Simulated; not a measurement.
# F11Hf2VNa, r2SCAN: a self-consistent calculation at fixed positions

Program: an electronic-structure code (development build), plane waves with its own PAW datasets. The cell matches entry 1532199 of the Crystallography Open Database, at 1.000 times its volume per atom.

## Input

Lengths are in Å, energies in eV and positions fractional. Keys for the starting density, mixing and convergence are left out.

```yaml
crystal:
  lattice:
    - [4.552621, 3.37959, 0.0]
    - [4.552621, -3.37959, 0.0]
    - [3.40346, 0.0, -6.947324]
  atoms:
    - { symbol: F, position: [0.26589, 0.26589, 0.89111] }
    - { symbol: F, position: [0.73411, 0.73411, 0.10889] }
    - { symbol: Hf, position: [0.50282, 0.50282, 0.7662] }
    - { symbol: Hf, position: [0.49718, 0.49718, 0.2338] }
    - { symbol: V, position: [0.0, 0.0, 0.5] }
    - { symbol: F, position: [0.5, 0.5, 0.5] }
    - { symbol: F, position: [0.22143, 0.80249, 0.69197] }
    - { symbol: F, position: [0.19751, 0.77857, 0.30803] }
    - { symbol: F, position: [0.77857, 0.19751, 0.30803] }
    - { symbol: F, position: [0.80249, 0.22143, 0.69197] }
    - { symbol: F, position: [0.33117, 0.66883, 0.0] }
    - { symbol: F, position: [0.66883, 0.33117, 0.0] }
    - { symbol: Na, position: [0.0, 0.0, 0.0] }
    - { symbol: F, position: [0.25288, 0.25288, 0.35132] }
    - { symbol: F, position: [0.74712, 0.74712, 0.64868] }
kpoints:
  mp_grid: { grid: [4, 4, 3], shift: [0.5, 0.5, 0.0] }
magnetization:
  spin_polarized: false
scf:
  occupations: { method: fermi_dirac, width: 0.0137 }
  lower_state_search: "off"
hamiltonian:
  pseudopotentials: { kind: paw }
  xc: r2scan
basis:
  ecutwfc: 500
```

## Result

- Free energy: -44800.5829 eV per cell, -2986.7055 eV per atom (its zero depends on the PAW datasets)
- Energy extrapolated to zero smearing: -44800.5708 eV per cell
- Valence electrons: 151
- k-points at the start of the run: 16
- Spin: not polarised

Electrons near each atom are the smooth valence density's integral over a sphere (radii in Å: F 0.96, Hf 1.40, V 1.40, Na 1.40). The spheres may overlap, only waves up to 11 Å⁻¹ are summed, and the values aren't ionic charges.

| Atom | Electrons |
|---|---|
| F 1 | 6.79 |
| F 2 | 6.79 |
| Hf 3 | 24.41 |
| Hf 4 | 24.41 |
| V 5 | 12.12 |
| F 6 | 6.82 |
| F 7 | 6.78 |
| F 8 | 6.78 |
| F 9 | 6.78 |
| F 10 | 6.78 |
| F 11 | 6.81 |
| F 12 | 6.81 |
| Na 13 | 8.40 |
| F 14 | 6.79 |
| F 15 | 6.79 |

Long-wave Fourier components of the smooth valence density, as its integral over the cell times exp(-iG·r), in electrons:

| h k l | d, Å | Re | Im |
|---|---|---|---|
| 0 0 1 | 6.947 | 1.03 | 0.00 |
| 0 1 0 | 5.210 | -33.0 | 0.00 |
| 1 0 0 | 5.210 | -33.0 | 0.00 |
| 1 0 1 | 4.875 | -12.7 | 0.00 |
| 0 1 1 | 4.875 | -12.7 | 0.00 |
| 1 1 1 | 4.492 | 0.62 | 0.00 |
| 1 1 0 | 4.088 | 76.0 | 0.00 |
| 0 1 -1 | 3.700 | -6.62 | 0.00 |
| 1 0 -1 | 3.700 | -6.62 | 0.00 |
| 1 1 2 | 3.519 | -24.2 | 0.00 |
| 0 0 2 | 3.474 | -21.6 | 0.00 |
| 1 -1 0 | 3.380 | 55.5 | 0.00 |
| 0 1 2 | 3.357 | 58.0 | 0.00 |
| 1 0 2 | 3.357 | 58.0 | 0.00 |

This state isn't known to be the ground state.
